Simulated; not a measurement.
# N4Be4Ca2, HSE06: a self-consistent calculation at fixed positions

Program: an electronic-structure code (development build), plane waves with its own PAW datasets. The cell is strained, with displaced atoms. It was generated, and needn't be a real material.

## Input

Lengths are in Å, energies in eV and positions fractional. Keys for the starting density, mixing and convergence are left out.

```yaml
crystal:
  lattice:
    - [-2.833189, 2.764325, 3.362702]
    - [2.864531, -2.760181, 3.384688]
    - [2.805195, 2.732187, -3.359351]
  atoms:
    - { symbol: "N", position: [0.321374, 0.813485, 0.150804] }
    - { symbol: "N", position: [0.82837, 0.672222, 0.503474] }
    - { symbol: "N", position: [0.673989, 0.184395, 0.861846] }
    - { symbol: "N", position: [0.173367, 0.357686, 0.519338] }
    - { symbol: Be, position: [0.879831, 0.386242, 0.28603] }
    - { symbol: Be, position: [0.367988, 0.1212, 0.503433] }
    - { symbol: Be, position: [0.119041, 0.625406, 0.735506] }
    - { symbol: Be, position: [0.623868, 0.891098, 0.506348] }
    - { symbol: Ca, position: [0.252925, 0.247146, 0.002575] }
    - { symbol: Ca, position: [0.747112, 0.762939, 0.021684] }
kpoints:
  mp_grid: { grid: [3, 3, 3], shift: [0, 0, 0] }
magnetization:
  spin_polarized: false
scf:
  occupations: { method: methfessel_paxton, width: 0.0123 }
hamiltonian:
  pseudopotentials: { kind: paw }
  xc: hse06
basis:
  ecutwfc: 420
```

## Result

The hybrid ran on the mesh above. Its free energy and density were then corrected to a 4×4×5 mesh, by adding the change that a PBE run showed between the two meshes.

- Free energy: -5552.7464 eV per cell, -555.2746 eV per atom (its zero depends on the PAW datasets)
- Valence electrons: 48
- k-points at the start of the run: 14
- Spin: not polarised

Electrons near each atom are the smooth valence density's integral over a sphere (radii in Å: N 1.02, Be 1.31, Ca 1.40). The spheres may overlap, only waves up to 11 Å⁻¹ are summed, and the values aren't ionic charges.

| Atom | Electrons |
|---|---|
| N 1 | 5.06 |
| N 2 | 5.12 |
| N 3 | 5.04 |
| N 4 | 5.16 |
| Be 5 | 4.27 |
| Be 6 | 3.35 |
| Be 7 | 4.40 |
| Be 8 | 3.63 |
| Ca 9 | 8.52 |
| Ca 10 | 8.53 |

Long-wave Fourier components of the smooth valence density, as the integral over the cell of the density times exp(-iG·r), in electrons:

| h k l | d, Å | Re | Im |
|---|---|---|---|
| 0 1 0 | 4.360 | -0.65 | 0.48 |
| 1 0 -1 | 4.321 | -2.04 | -0.21 |
| 1 0 0 | 4.264 | 0.03 | -0.11 |
| 0 1 -1 | 4.259 | 0.21 | -0.26 |
| 1 -1 0 | 3.966 | 7.31 | 0.66 |
| 0 0 1 | 3.927 | 8.27 | -0.55 |
| 1 1 -1 | 3.374 | 6.26 | -0.22 |
| 1 -1 -1 | 2.835 | 3.35 | 0.46 |
| 1 -1 1 | 2.748 | 3.42 | -0.43 |
| 0 2 -1 | 2.577 | -14.0 | -0.77 |
| 1 1 0 | 2.568 | -12.7 | 1.00 |
| 2 0 -1 | 2.563 | -13.3 | -1.00 |
| 1 1 -2 | 2.550 | -13.1 | -1.13 |
| 1 -2 0 | 2.375 | -5.64 | -0.88 |

This state isn't known to be the ground state.
